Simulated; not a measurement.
# N2Ca4F3, a composed functional: a self-consistent calculation at fixed positions

Program: an electronic-structure code (development build), plane waves with its own PAW datasets. The cell is a known structure type with other elements put in, then strained and with its atoms displaced. It was generated, and needn't be a real material.

## Input

Lengths are in Å, energies in eV and positions fractional. Keys for the starting density, mixing and convergence are left out.

```yaml
crystal:
  lattice:
    - [0.004224, 3.509522, -0.12049]
    - [6.018012, -1.747652, 0.103198]
    - [0.098396, 1.995014, -7.275611]
  atoms:
    - { symbol: "N", position: [0.239526, 0.923764, 0.370919] }
    - { symbol: "N", position: [0.777835, 0.04321, 0.63051] }
    - { symbol: Ca, position: [0.321954, 0.732497, 0.133744] }
    - { symbol: Ca, position: [0.702838, 0.329008, 0.858673] }
    - { symbol: F, position: [0.361622, 0.538159, 0.797347] }
    - { symbol: F, position: [0.613047, 0.470275, 0.217536] }
    - { symbol: F, position: [0.080592, 0.997977, 0.979437] }
    - { symbol: Ca, position: [0.190756, 0.896935, 0.644926] }
    - { symbol: Ca, position: [0.904919, 0.143577, 0.351646] }
kpoints:
  mp_grid: { grid: [3, 2, 2], shift: [0, 0, 0] }
magnetization:
  spin_polarized: false
scf:
  occupations: { method: fermi_dirac }
hamiltonian:
  pseudopotentials: { kind: paw }
  xc:
    exchange: hjs_pbesol
    correlation: pbesol
    exx: { coeff: 0.258, omega: 0.24 }
basis:
  ecutwfc: 420
```

## Result

The hybrid ran on the mesh above. Its free energy and density were then corrected to a 6×3×3 mesh, by adding the change that a PBEsol run showed between the two meshes.

- Free energy: -10381.1510 eV per cell, -1153.4612 eV per atom (its zero depends on the PAW datasets)
- Valence electrons: 71
- k-points at the start of the run: 8
- Spin: not polarised

Electrons near each atom are the smooth valence density's integral over a sphere (radii in Å: N 1.02, Ca 1.40, F 0.96). The spheres may overlap, only waves up to 11 Å⁻¹ are summed, and the values aren't ionic charges.

| Atom | Electrons |
|---|---|
| N 1 | 4.89 |
| N 2 | 4.92 |
| Ca 3 | 8.66 |
| Ca 4 | 8.53 |
| F 5 | 6.74 |
| F 6 | 6.70 |
| F 7 | 6.70 |
| Ca 8 | 9.46 |
| Ca 9 | 8.94 |

Long-wave Fourier components of the smooth valence density, as its integral over the cell times exp(-iG·r), in electrons:

| h k l | d, Å | Re | Im |
|---|---|---|---|
| 0 0 1 | 7.203 | 3.84 | 0.89 |
| 0 1 0 | 6.020 | 9.80 | 0.87 |
| 0 1 1 | 4.633 | -9.61 | 1.46 |
| 0 1 -1 | 4.606 | -13.8 | 0.96 |
| 0 0 2 | 3.602 | -10.9 | 2.32 |
| 1 0 1 | 3.327 | -3.44 | -1.84 |
| 1 -1 1 | 3.321 | 3.27 | -3.73 |
| 1 0 0 | 3.230 | 0.53 | -5.45 |
| 1 -1 0 | 3.230 | -1.27 | -2.73 |
| 0 1 2 | 3.099 | 27.4 | -2.06 |
| 0 1 -2 | 3.083 | -1.63 | 3.64 |
| 0 2 0 | 3.010 | 12.3 | 4.12 |
| 1 0 2 | 2.847 | 3.14 | 1.17 |
| 1 -1 2 | 2.840 | 0.15 | 0.23 |

This state isn't known to be the ground state.
